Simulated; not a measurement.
# Zr2S2Ni2, HSE06: a self-consistent calculation at fixed positions

Program: an electronic-structure code (development build), plane waves with its own PAW datasets. The cell is a known structure type with other elements put in, at an estimated volume. It was generated, and needn't be a real material.

## Input

Lengths are in Å, energies in eV and positions fractional. Keys for the starting density, mixing and convergence are left out.

```yaml
crystal:
  lattice:
    - [3.4614265, 0.0, 0.0]
    - [0.0, 3.4614265, 0.0]
    - [0.0, 0.0, 7.72516365]
  atoms:
    - { symbol: Zr, position: [0.0, 0.5, 0.263] }
    - { symbol: Zr, position: [0.5, 0.0, 0.737] }
    - { symbol: S, position: [0.0, 0.5, 0.62] }
    - { symbol: S, position: [0.5, 0.0, 0.38] }
    - { symbol: Ni, position: [0.0, 0.0, 0.0], spin: 2.0 }
    - { symbol: Ni, position: [0.5, 0.5, 0.0], spin: 2.0 }
kpoints:
  mp_grid: { grid: [3, 3, 1], shift: [0, 0, 0] }
magnetization:
  spin_polarized: true
scf:
  occupations: { method: gaussian, width: 0.1575 }
hamiltonian:
  pseudopotentials: { kind: paw }
  xc: hse06
basis:
  ecutwfc: 420
```

## Result

The hybrid ran on the mesh above. Its free energy and density were then corrected to a 5×5×3 mesh, by adding the change that a PBE run showed between the two meshes.

- Free energy: -21858.6078 eV per cell, -3643.1013 eV per atom (its zero depends on the PAW datasets)
- Valence electrons: 72
- k-points at the start of the run: 3
- Spin: collinear, with every site's spin moment under 0.01 μB

Electrons near each atom are the smooth valence density's integral over a sphere (radii in Å: Zr 1.40, S 1.32, Ni 1.38). The spheres may overlap, only waves up to 11 Å⁻¹ are summed, and the values aren't ionic charges.

| Atom | Electrons |
|---|---|
| Zr 1 | 10.16 |
| Zr 2 | 10.16 |
| S 3 | 5.57 |
| S 4 | 5.57 |
| Ni 5 | 17.91 |
| Ni 6 | 17.91 |

Long-wave Fourier components of the smooth valence density, as its integral over the cell times exp(-iG·r), in electrons:

| h k l | d, Å | Re | Im |
|---|---|---|---|
| 0 0 1 | 7.725 | 25.0 | 0.00 |
| 0 0 2 | 3.863 | 15.9 | 0.00 |
| 0 1 1 | 3.159 | 0.00 | 8.45 |
| 0 1 -1 | 3.159 | 0.00 | -8.45 |
| 1 0 1 | 3.159 | 0.00 | -8.45 |
| 1 0 -1 | 3.159 | 0.00 | 8.45 |
| 0 1 2 | 2.578 | 0.00 | 2.31 |
| 0 1 -2 | 2.578 | 0.00 | -2.31 |
| 1 0 2 | 2.578 | 0.00 | -2.31 |
| 1 0 -2 | 2.578 | 0.00 | 2.31 |
| 0 0 3 | 2.575 | 30.1 | 0.00 |
| 1 1 0 | 2.448 | 11.9 | 0.00 |
| 1 -1 0 | 2.448 | 11.9 | 0.00 |
| 1 1 1 | 2.333 | 26.4 | 0.00 |

This state isn't known to be the ground state.
